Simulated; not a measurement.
# CrTiS2, a composed functional: a self-consistent calculation at fixed positions

Program: an electronic-structure code (development build), plane waves with its own PAW datasets. The cell is a known structure type with other elements put in, at an estimated volume. It was generated, and needn't be a real material.

## Input

Lengths are in Å, energies in eV and positions fractional. Keys for the starting density, mixing and convergence are left out.

```yaml
crystal:
  lattice:
    - [0.0, -1.798692, 2.974941]
    - [0.893904, -3.359543, 0.0]
    - [6.760001, 0.0, 0.0]
  atoms:
    - { symbol: Cr, position: [0.0, 0.0, 0.0] }
    - { symbol: Ti, position: [0.5, 0.0, 0.5] }
    - { symbol: S, position: [0.264, 0.472, 0.792] }
    - { symbol: S, position: [0.736, 0.528, 0.208] }
kpoints:
  mp_grid: { grid: [4, 4, 2], shift: [0, 0, 0] }
magnetization:
  spin_polarized: false
scf:
  occupations: { method: gaussian, width: 0.103 }
hamiltonian:
  pseudopotentials: { kind: paw }
  xc:
    exchange: pbe
    correlation: pbe
    exx: [{ coeff: 0.168, omega: 0.881 }, { coeff: 0.087 }]
basis:
  ecutwfc: 420
```

## Result

The hybrid ran on the mesh above. Its free energy and density were then corrected to a 6×6×3 mesh, by adding the change that a PBE run showed between the two meshes.

- Free energy: -7681.8853 eV per cell, -1920.4713 eV per atom (its zero depends on the PAW datasets)
- Valence electrons: 38
- k-points at the start of the run: 14
- Spin: not polarised

Electrons near each atom are the smooth valence density's integral over a sphere (radii in Å: Cr 1.40, Ti 1.40, S 1.32). The spheres may overlap, only waves up to 11 Å⁻¹ are summed, and the values aren't ionic charges.

| Atom | Electrons |
|---|---|
| Cr 1 | 13.46 |
| Ti 2 | 10.50 |
| S 3 | 5.48 |
| S 4 | 5.48 |

Long-wave Fourier components of the smooth valence density, as its integral over the cell times exp(-iG·r), in electrons:

| h k l | d, Å | Re | Im |
|---|---|---|---|
| 0 0 1 | 6.455 | 4.81 | 0.00 |
| 0 0 2 | 3.228 | 12.4 | 0.00 |
| 1 0 0 | 2.975 | 1.72 | 0.00 |
| 1 1 0 | 2.975 | 1.72 | 0.00 |
| 0 1 1 | 2.975 | 1.71 | 0.00 |
| 1 0 -1 | 2.875 | 11.3 | 0.00 |
| 1 1 1 | 2.875 | 11.3 | 0.00 |
| 0 1 0 | 2.875 | 11.3 | 0.00 |
| 1 0 1 | 2.557 | 18.1 | 0.00 |
| 1 1 -1 | 2.557 | 18.1 | 0.00 |
| 0 1 2 | 2.557 | 18.1 | 0.00 |
| 1 0 -2 | 2.377 | 0.69 | 0.00 |
| 1 1 2 | 2.377 | 0.69 | 0.00 |
| 0 1 -1 | 2.377 | 0.68 | 0.00 |

This state isn't known to be the ground state.
